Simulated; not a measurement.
# CsF6Cr, PBE +U with spin-orbit coupling: a self-consistent calculation at fixed positions

Program: an electronic-structure code (development build), plane waves with its own PAW datasets. The cell is a known structure type with other elements put in, then strained and with its atoms displaced. It was generated, and needn't be a real material.

## Input

Lengths are in Å, energies in eV and positions fractional. Keys for the starting density, mixing and convergence are left out.

```yaml
crystal:
  lattice:
    - [3.733122, 2.224533, 2.394901]
    - [-3.630897, 2.063778, 2.380403]
    - [-0.088105, -4.308643, 2.405732]
  atoms:
    - { symbol: Cs, position: [0.507891, 0.48823, 0.499388] }
    - { symbol: F, position: [0.248303, 0.873385, 0.265334] }
    - { symbol: F, position: [0.255786, 0.26252, 0.877889] }
    - { symbol: F, position: [0.907621, 0.256543, 0.262585] }
    - { symbol: F, position: [0.742881, 0.097123, 0.756914] }
    - { symbol: F, position: [0.09731, 0.735434, 0.732948] }
    - { symbol: F, position: [0.748053, 0.721105, 0.089215] }
    - { symbol: Cr, position: [0.006557, 0.98566, 0.993706], spin: 3, spin_axis: [-0.01785, -0.87298, 0.48743] }
kpoints:
  mp_grid: { grid: [4, 4, 4], shift: [0.0, 0.5, 0.5] }
magnetization:
  noncollinear: true
  spin_orbit: true
scf:
  occupations: { method: cold, width: 0.092 }
hamiltonian:
  pseudopotentials: { kind: paw_fr }
  xc: pbe
  hubbard:
    projectors: all-electron-ortho-atomic
    sites: [{ species: Cr, l: d, u_eff: 4.36 }]
basis:
  ecutwfc: 420
```

## Result

- Free energy: -13900.8146 eV per cell, -1737.6018 eV per atom (its zero depends on the PAW datasets)
- Energy extrapolated to zero smearing: -13900.8146 eV per cell
- Valence electrons: 65
- k-points at the start of the run: 64
- Spin: spinor wavefunctions
- Total spin moment of the cell: about (-0.2, -1.0, -0.1) μB

Electrons near each atom are the smooth valence density's integral over a sphere (radii in Å: Cs 1.40, F 0.96, Cr 1.40). The spheres may overlap, only waves up to 11 Å⁻¹ are summed, and the values aren't ionic charges. The spin moments are the program's own, under a smooth weight round each atom that overlaps its neighbours', so an atom can show some of a neighbour's spin and they needn't add up to the total.

| Atom | Electrons | Spin moment (x, y, z), μB |
|---|---|---|
| Cs 1 | 6.77 | 0.00, 0.01, 0.00 |
| F 2 | 6.67 | -0.01, -0.03, 0.00 |
| F 3 | 6.65 | 0.00, -0.02, 0.00 |
| F 4 | 6.64 | 0.00, -0.01, 0.00 |
| F 5 | 6.68 | -0.01, -0.05, -0.01 |
| F 6 | 6.66 | -0.01, -0.05, -0.01 |
| F 7 | 6.66 | -0.01, -0.05, 0.00 |
| Cr 8 | 14.93 | -0.28, -1.17, -0.13 |

Eigenvalues of the Hubbard occupation matrices (spin and orbital together):

- Cr 8 3d: 0.17 0.23 0.23 0.35 0.36 0.39 0.41 0.43 0.44 0.97

Long-wave Fourier components of the smooth valence density, as its integral over the cell times exp(-iG·r), in electrons:

| h k l | d, Å | Re | Im |
|---|---|---|---|
| 1 0 0 | 4.827 | 15.6 | -0.34 |
| 0 0 1 | 4.811 | 14.1 | 1.43 |
| 0 1 0 | 4.710 | 12.7 | 1.35 |
| 1 0 -1 | 3.784 | 11.3 | 1.23 |
| 1 -1 0 | 3.679 | 10.9 | -1.76 |
| 0 1 -1 | 3.644 | 9.85 | 0.10 |
| 0 1 1 | 3.143 | 14.0 | 2.07 |
| 1 1 0 | 3.129 | 14.1 | 0.98 |
| 1 0 1 | 3.125 | 13.4 | 0.89 |
| 1 -1 -1 | 2.966 | 15.3 | -2.23 |
| 1 1 -1 | 2.935 | 15.3 | 2.03 |
| 1 -1 1 | 2.882 | 14.9 | 0.67 |
| 2 0 0 | 2.413 | -6.04 | -1.19 |
| 0 0 2 | 2.406 | -7.07 | 2.16 |

This state isn't known to be the ground state.
